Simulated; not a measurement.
# Au2Cd3Ce3, PBE +U: a self-consistent calculation at fixed positions

Program: an electronic-structure code (development build), plane waves with its own PAW datasets. The cell is a crystal's, with a point defect. It was generated, and needn't be a real material.

## Input

Lengths are in Å, energies in eV and positions fractional. Keys for the starting density, mixing and convergence are left out.

```yaml
crystal:
  lattice:
    - [8.093552, -3.7e-05, 0.000305]
    - [-4.046808, 7.009264, 0.000483]
    - [0.00016, 0.000384, 4.238555]
  atoms:
    - { symbol: Au, position: [0.98373, 0.993705, 0.007059] }
    - { symbol: Cd, position: [0.753672, 0.003521, 0.497399] }
    - { symbol: Cd, position: [0.250663, 0.256674, 0.49533] }
    - { symbol: Cd, position: [0.01104, 0.738085, 0.516804] }
    - { symbol: Au, position: [0.329699, 0.655897, 0.493404] }
    - { symbol: Ce, position: [0.401785, 0.008724, 0.988292], spin: 1.0 }
    - { symbol: Ce, position: [0.60652, 0.601756, 0.98261], spin: 1.0 }
    - { symbol: Ce, position: [0.994472, 0.405481, 0.005813], spin: 1.0 }
kpoints:
  mp_grid: { grid: [3, 3, 4], shift: [0.0, 0.0, 0.0] }
magnetization:
  spin_polarized: true
scf:
  occupations: { method: fermi_dirac }
hamiltonian:
  pseudopotentials: { kind: paw }
  xc: pbe
  hubbard:
    projectors: all-electron-ortho-atomic
    sites: [{ species: Ce, l: f, u: 7.83, j: 0.72 }]
basis:
  ecutwfc: 420
```

## Result

- Free energy: -70790.0183 eV per cell, -8848.7523 eV per atom (its zero depends on the PAW datasets)
- Energy extrapolated to zero smearing: -70789.9069 eV per cell
- Valence electrons: 134
- k-points at the start of the run: 19
- Spin: collinear
- Total spin moment of the cell: about 3.6 μB

Electrons near each atom are the smooth valence density's integral over a sphere (radii in Å: Au 1.40, Cd 1.40, Ce 1.40). The spheres may overlap, only waves up to 11 Å⁻¹ are summed, and the values aren't ionic charges. The spin moments are the program's own, from other spheres that don't overlap.

| Atom | Electrons | Spin moment, μB |
|---|---|---|
| Au 1 | 17.83 | 0.00 |
| Cd 2 | 18.74 | 0.00 |
| Cd 3 | 18.71 | 0.00 |
| Cd 4 | 18.73 | 0.00 |
| Au 5 | 17.81 | 0.00 |
| Ce 6 | 9.17 | 1.08 |
| Ce 7 | 9.19 | 1.04 |
| Ce 8 | 9.20 | 1.05 |

Long-wave Fourier components of the smooth valence density, as its integral over the cell times exp(-iG·r), in electrons:

| h k l | d, Å | Re | Im |
|---|---|---|---|
| 1 -1 0 | 7.009 | 18.9 | 16.2 |
| 0 1 0 | 7.009 | 17.7 | 14.5 |
| 1 0 0 | 7.009 | 21.8 | -14.0 |
| 0 0 1 | 4.239 | -27.4 | 0.73 |
| 1 -2 0 | 4.047 | 3.95 | 19.4 |
| 2 -1 0 | 4.047 | 0.91 | -14.8 |
| 1 1 0 | 4.047 | 4.09 | 21.8 |
| 0 1 1 | 3.627 | 2.07 | -10.8 |
| 1 0 1 | 3.627 | 0.65 | 14.8 |
| 1 -1 -1 | 3.627 | 0.39 | -12.0 |
| 1 -1 1 | 3.627 | 5.95 | -13.1 |
| 1 0 -1 | 3.627 | 1.97 | 14.4 |
| 0 1 -1 | 3.627 | 6.13 | -9.71 |
| 2 -2 0 | 3.505 | 0.67 | -3.75 |

This state isn't known to be the ground state. An open f shell has many self-consistent states, and a run often ends in a higher one.
